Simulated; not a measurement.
# BaMn2O3, a composed functional: a self-consistent calculation at fixed positions

Program: an electronic-structure code (development build), plane waves with its own PAW datasets. The cell matches entry 2002227 of the Crystallography Open Database, at 0.982 times its volume per atom.

## Input

Lengths are in Å, energies in eV and positions fractional. Keys for the starting density, mixing and convergence are left out.

```yaml
crystal:
  lattice:
    - [0.0, 0.0, 3.530657]
    - [0.0, -4.358652, 0.0]
    - [5.450552, 2.179326, -1.765329]
  atoms:
    - { symbol: Ba, position: [0.5, 0.0, 0.0], spin: 0.0 }
    - { symbol: Mn, position: [0.1883, 0.6883, 0.3766], spin: 4.5 }
    - { symbol: Mn, position: [0.8117, 0.3117, 0.6234], spin: -4.5 }
    - { symbol: O, position: [0.203, 0.203, 0.406], spin: 0.0 }
    - { symbol: O, position: [0.797, 0.797, 0.594], spin: 0.0 }
    - { symbol: O, position: [0.0, 0.5, 0.0], spin: 0.0 }
kpoints:
  mp_grid: { grid: [5, 5, 4], shift: [0, 0, 0] }
magnetization:
  spin_polarized: true
scf:
  occupations: { method: fermi_dirac, width: 0.0207 }
hamiltonian:
  pseudopotentials: { kind: paw }
  xc:
    exchange: pbe
    correlation: pbe
    exx: { coeff: 0.319, omega: 0.308 }
basis:
  ecutwfc: 420
```

## Result

- Free energy: -15458.6061 eV per cell, -2576.4344 eV per atom (its zero depends on the PAW datasets)
- Energy extrapolated to zero smearing: -15458.6061 eV per cell
- Valence electrons: 58
- k-points at the start of the run: 51
- Spin: collinear
- Total spin moment of the cell: about 0.0 μB

Electrons near each atom are the smooth valence density's integral over a sphere (radii in Å: Ba 1.40, Mn 1.40, O 0.95). The spheres may overlap, only waves up to 11 Å⁻¹ are summed, and the values aren't ionic charges. The spin moments are the program's own, from other spheres that don't overlap.

| Atom | Electrons | Spin moment, μB |
|---|---|---|
| Ba 1 | 7.40 | 0.00 |
| Mn 2 | 14.31 | 4.08 |
| Mn 3 | 14.31 | -4.08 |
| O 4 | 5.73 | -0.02 |
| O 5 | 5.73 | 0.02 |
| O 6 | 5.71 | 0.00 |

Long-wave Fourier components of the smooth valence density, as its integral over the cell times exp(-iG·r), in electrons:

| h k l | d, Å | Re | Im |
|---|---|---|---|
| 0 0 1 | 5.451 | -15.5 | 0.00 |
| 0 1 0 | 4.047 | -5.92 | 0.00 |
| 0 1 -1 | 4.047 | -5.92 | 0.00 |
| 1 0 0 | 3.359 | 12.0 | 0.00 |
| 1 0 -1 | 3.359 | 12.0 | 0.00 |
| 0 1 1 | 2.791 | 10.0 | 0.00 |
| 0 1 -2 | 2.791 | 10.0 | 0.00 |
| 1 -1 0 | 2.744 | -18.2 | 0.00 |
| 1 1 -1 | 2.744 | -18.2 | 0.00 |
| 0 0 2 | 2.725 | 10.8 | 0.00 |
| 1 0 1 | 2.532 | -21.7 | 0.00 |
| 1 0 -2 | 2.532 | -21.7 | 0.00 |
| 1 1 0 | 2.451 | 0.47 | 0.00 |
| 1 1 -2 | 2.451 | 0.47 | 0.00 |

This state isn't known to be the ground state.
